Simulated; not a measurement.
# Mo4C4, BLYP with spin-orbit coupling: a self-consistent calculation at fixed positions

Program: an electronic-structure code (development build), plane waves with its own PAW datasets. The cell is a known structure type with other elements put in, at an estimated volume. It was generated, and needn't be a real material.

## Input

Lengths are in Å, energies in eV and positions fractional. Keys for the starting density, mixing and convergence are left out.

```yaml
crystal:
  lattice:
    - [0.0, 3.16881, 0.0]
    - [3.16881, 0.0, 0.0]
    - [1.584405, 1.584405, -8.659372]
  atoms:
    - { symbol: Mo, position: [0.197, 0.197, 0.606], spin: 2, spin_axis: [0.17714, 0.17714, -0.96811] }
    - { symbol: Mo, position: [0.947, 0.447, 0.106], spin: 2, spin_axis: [0.17714, 0.17714, -0.96811] }
    - { symbol: Mo, position: [0.553, 0.053, 0.894], spin: 2, spin_axis: [0.17714, 0.17714, -0.96811] }
    - { symbol: Mo, position: [0.803, 0.803, 0.394], spin: 2, spin_axis: [0.17714, 0.17714, -0.96811] }
    - { symbol: C, position: [0.352, 0.352, 0.296] }
    - { symbol: C, position: [0.102, 0.602, 0.796] }
    - { symbol: C, position: [0.398, 0.898, 0.204] }
    - { symbol: C, position: [0.648, 0.648, 0.704] }
kpoints:
  mp_grid: { grid: [6, 6, 2], shift: [0.0, 0.0, 0.5] }
magnetization:
  noncollinear: true
  spin_orbit: true
scf:
  occupations: { method: fermi_dirac, width: 0.0197 }
hamiltonian:
  pseudopotentials: { kind: paw_fr }
  xc: blyp
basis:
  ecutwfc: 420
```

## Result

- Free energy: -20879.1109 eV per cell, -2609.8889 eV per atom (its zero depends on the PAW datasets)
- Energy extrapolated to zero smearing: -20879.1084 eV per cell
- Valence electrons: 72
- k-points at the start of the run: 21
- Spin: spinor wavefunctions, with every site's spin moment under 0.01 μB

Electrons near each atom are the smooth valence density's integral over a sphere (radii in Å: Mo 1.40, C 1.06). The spheres may overlap, only waves up to 11 Å⁻¹ are summed, and the values aren't ionic charges.

| Atom | Electrons |
|---|---|
| Mo 1 | 12.82 |
| Mo 2 | 12.82 |
| Mo 3 | 12.82 |
| Mo 4 | 12.82 |
| C 5 | 3.91 |
| C 6 | 3.91 |
| C 7 | 3.91 |
| C 8 | 3.91 |

Long-wave Fourier components of the smooth valence density, as the integral over the cell of the density times exp(-iG·r), in electrons:

| h k l | d, Å | Re | Im |
|---|---|---|---|
| 0 0 2 | 4.330 | -0.35 | 0.00 |
| 0 1 0 | 3.117 | 2.41 | -2.41 |
| 0 1 1 | 3.117 | 2.41 | 2.41 |
| 1 0 0 | 3.117 | 2.41 | 2.41 |
| 1 0 1 | 3.117 | 2.41 | -2.41 |
| 0 1 2 | 2.778 | -7.98 | 7.98 |
| 0 1 -1 | 2.778 | -7.98 | -7.98 |
| 1 0 2 | 2.778 | -7.98 | -7.98 |
| 1 0 -1 | 2.778 | -7.98 | 7.98 |
| 0 1 3 | 2.338 | 11.4 | 11.4 |
| 0 1 -2 | 2.338 | 11.4 | -11.4 |
| 1 0 3 | 2.338 | 11.4 | -11.4 |
| 1 0 -2 | 2.338 | 11.4 | 11.4 |
| 1 1 0 | 2.169 | -17.4 | 0.00 |

This state isn't known to be the ground state.
